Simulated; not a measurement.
# GaIr3N, PBE with spin-orbit coupling: a self-consistent calculation at fixed positions

Program: an electronic-structure code (development build), plane waves with its own PAW datasets. The cell is a known structure type with other elements put in, at an estimated volume. It was generated, and needn't be a real material.

## Input

Lengths are in Å, energies in eV and positions fractional. Keys for the starting density, mixing and convergence are left out.

```yaml
crystal:
  lattice:
    - [3.984627, 0.0, 0.0]
    - [0.0, 3.984627, 0.0]
    - [0.0, 0.0, 3.984627]
  atoms:
    - { symbol: Ga, position: [0.0, 0.0, 0.0] }
    - { symbol: Ir, position: [0.0, 0.5, 0.5], spin: 1, spin_axis: [0.0, 0.0, 1.0] }
    - { symbol: Ir, position: [0.5, 0.0, 0.5], spin: 1, spin_axis: [0.0, 0.0, 1.0] }
    - { symbol: Ir, position: [0.5, 0.5, 0.0], spin: 1, spin_axis: [0.0, 0.0, 1.0] }
    - { symbol: "N", position: [0.5, 0.5, 0.5] }
kpoints:
  mp_grid: { grid: [5, 5, 5], shift: [0.5, 0.5, 0.5] }
magnetization:
  noncollinear: true
  spin_orbit: true
scf:
  occupations: { method: gaussian, width: 0.0358 }
hamiltonian:
  pseudopotentials: { kind: paw_fr }
  xc: pbe
basis:
  ecutwfc: 420
```

## Result

- Free energy: -40065.2130 eV per cell, -8013.0426 eV per atom (its zero depends on the PAW datasets)
- Energy extrapolated to zero smearing: -40065.2089 eV per cell
- Valence electrons: 69
- k-points at the start of the run: 18
- Spin: spinor wavefunctions, with every site's spin moment under 0.01 μB

Electrons near each atom are the smooth valence density's integral over a sphere (radii in Å: Ga 1.40, Ir 1.40, N 1.02). The spheres may overlap, only waves up to 11 Å⁻¹ are summed, and the values aren't ionic charges.

| Atom | Electrons |
|---|---|
| Ga 1 | 12.06 |
| Ir 2 | 16.41 |
| Ir 3 | 16.41 |
| Ir 4 | 16.41 |
| N 5 | 5.51 |

Long-wave Fourier components of the smooth valence density, as its integral over the cell times exp(-iG·r), in electrons:

| h k l | d, Å | Re | Im |
|---|---|---|---|
| 0 0 1 | 3.985 | -5.84 | 0.00 |
| 0 1 0 | 3.985 | -5.84 | 0.00 |
| 1 0 0 | 3.985 | -5.84 | 0.00 |
| 0 1 1 | 2.818 | 2.39 | 0.00 |
| 0 1 -1 | 2.818 | 2.39 | 0.00 |
| 1 0 1 | 2.818 | 2.39 | 0.00 |
| 1 0 -1 | 2.818 | 2.39 | 0.00 |
| 1 1 0 | 2.818 | 2.39 | 0.00 |
| 1 -1 0 | 2.818 | 2.39 | 0.00 |
| 1 1 1 | 2.300 | 26.7 | 0.00 |
| 1 1 -1 | 2.300 | 26.7 | 0.00 |
| 1 -1 1 | 2.300 | 26.7 | 0.00 |
| 1 -1 -1 | 2.300 | 26.7 | 0.00 |
| 0 0 2 | 1.992 | 25.9 | 0.00 |

This state isn't known to be the ground state.
